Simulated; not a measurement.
# Ni2Se2, r2SCAN: a self-consistent calculation at fixed positions

Program: an electronic-structure code (development build), plane waves with its own PAW datasets. The cell is a known structure type with other elements put in, at an estimated volume. It was generated, and needn't be a real material.

## Input

Lengths are in Å, energies in eV and positions fractional. Keys for the starting density, mixing and convergence are left out.

```yaml
crystal:
  lattice:
    - [5.15043439, 2.5752172, 2.5752172]
    - [2.5752172, 5.15043439, 2.5752172]
    - [2.5752172, 2.5752172, 5.15043439]
  atoms:
    - { symbol: Ni, position: [0.0, 0.0, 0.0], spin: 2.0 }
    - { symbol: Ni, position: [0.5, 0.5, 0.5], spin: 2.0 }
    - { symbol: Se, position: [0.25, 0.25, 0.25] }
    - { symbol: Se, position: [0.75, 0.75, 0.75] }
kpoints:
  mp_grid: { grid: [6, 6, 6], shift: [0.0, 0.0, 0.0] }
magnetization:
  spin_polarized: true
scf:
  occupations: { method: fermi_dirac }
hamiltonian:
  pseudopotentials: { kind: paw }
  xc: r2scan
basis:
  ecutwfc: 500
```

## Result

- Free energy: -22647.9611 eV per cell, -5661.9903 eV per atom (its zero depends on the PAW datasets)
- Energy extrapolated to zero smearing: -22647.9500 eV per cell
- Valence electrons: 68
- k-points at the start of the run: 112 (the crystal's symmetry wasn't imposed)
- Spin: collinear
- Total spin moment of the cell: about 0.0 μB

Electrons near each atom are the smooth valence density's integral over a sphere (radii in Å: Ni 1.38, Se 1.40). The spheres may overlap, only waves up to 11 Å⁻¹ are summed, and the values aren't ionic charges. The spin moments are the program's own, from other spheres that don't overlap.

| Atom | Electrons | Spin moment, μB |
|---|---|---|
| Ni 1 | 17.30 | -1.22 |
| Ni 2 | 17.30 | 1.22 |
| Se 3 | 15.18 | 0.00 |
| Se 4 | 15.18 | 0.00 |

Long-wave Fourier components of the smooth valence density, as the integral over the cell of the density times exp(-iG·r), in electrons:

| h k l | d, Å | Re | Im |
|---|---|---|---|
| 2 2 2 | 2.974 | 5.29 | 0.00 |
| 1 0 1 | 2.974 | 5.28 | 0.00 |
| 0 1 1 | 2.974 | 5.28 | 0.00 |
| 1 1 0 | 2.974 | 5.28 | 0.00 |
| 2 1 1 | 2.575 | 44.4 | 0.00 |
| 1 1 2 | 2.575 | 44.4 | 0.00 |
| 1 2 1 | 2.575 | 44.4 | 0.00 |
| 3 2 3 | 1.821 | 33.5 | 0.00 |
| 3 3 2 | 1.821 | 33.5 | 0.00 |
| 2 3 3 | 1.821 | 33.5 | 0.00 |
| 0 1 -1 | 1.821 | 33.5 | 0.00 |
| 1 -1 0 | 1.821 | 33.5 | 0.00 |
| 1 0 -1 | 1.821 | 33.5 | 0.00 |
| 4 3 3 | 1.553 | 4.77 | 0.00 |

This state isn't known to be the ground state.
